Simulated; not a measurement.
# PLiS4Zn, PBEsol: a self-consistent calculation at fixed positions

Program: an electronic-structure code (development build), plane waves with its own PAW datasets. The cell is a slab in vacuum. It was generated, and needn't be a real material.

## Input

Lengths are in Å, energies in eV and positions fractional. Keys for the starting density, mixing and convergence are left out.

```yaml
crystal:
  lattice:
    - [5.835669, 0.0, 0.0]
    - [3.098132, 9.984306, 0.0]
    - [0.0, 0.0, 19.25823138]
  atoms:
    - { symbol: P, position: [0.887976, 0.483179, 0.49903227] }
    - { symbol: Li, position: [0.706255, 0.843532, 0.53068928] }
    - { symbol: S, position: [0.41923, 0.954891, 0.44136971] }
    - { symbol: S, position: [0.172421, 0.321357, 0.49076412] }
    - { symbol: S, position: [0.034912, 0.658087, 0.5267652] }
    - { symbol: S, position: [0.91108, 0.031738, 0.55863029] }
    - { symbol: Zn, position: [0.072096, 0.13153, 0.47000219] }
kpoints:
  mp_grid: { grid: [3, 2, 1], shift: [0.0, 0.0, 0.0] }
magnetization:
  spin_polarized: false
scf:
  occupations: { method: fermi_dirac }
  lower_state_search: "off"
hamiltonian:
  pseudopotentials: { kind: paw }
  xc: pbesol
efield:
  axis: 3
  dipole_correction: true
  amplitude: 0.045
basis:
  ecutwfc: 420
```

## Result

- Free energy: -7761.5310 eV per cell, -1108.7901 eV per atom (its zero depends on the PAW datasets)
- Energy extrapolated to zero smearing: -7761.3902 eV per cell
- Valence electrons: 44
- k-points at the start of the run: 4
- Spin: not polarised

Electrons near each atom are the smooth valence density's integral over a sphere (radii in Å: P 1.39, Li 1.40, S 1.32, Zn 1.40). The spheres may overlap, only waves up to 11 Å⁻¹ are summed, and the values aren't ionic charges.

| Atom | Electrons |
|---|---|
| P 1 | 4.45 |
| Li 2 | 2.70 |
| S 3 | 5.01 |
| S 4 | 5.43 |
| S 5 | 5.11 |
| S 6 | 4.98 |
| Zn 7 | 11.26 |

Long-wave Fourier components of the smooth valence density, as its integral over the cell times exp(-iG·r), in electrons:

| h k l | d, Å | Re | Im |
|---|---|---|---|
| 0 0 1 | 19.258 | -42.0 | -1.05 |
| 0 1 0 | 9.984 | 10.2 | -6.40 |
| 0 0 2 | 9.629 | 36.6 | 2.04 |
| 0 1 1 | 8.864 | -11.3 | 4.85 |
| 0 1 -1 | 8.864 | -7.28 | 7.81 |
| 0 1 2 | 6.931 | 10.7 | -3.31 |
| 0 1 -2 | 6.931 | 2.85 | -8.90 |
| 0 0 3 | 6.419 | -29.0 | -2.95 |
| 1 1 0 | 5.628 | -6.98 | -9.26 |
| 1 0 0 | 5.574 | 18.2 | -5.11 |
| 1 1 1 | 5.402 | 2.30 | 10.8 |
| 1 1 -1 | 5.402 | 11.4 | 7.10 |
| 0 1 3 | 5.400 | -9.17 | 1.87 |
| 0 1 -3 | 5.400 | 2.21 | 9.52 |

This state isn't known to be the ground state.
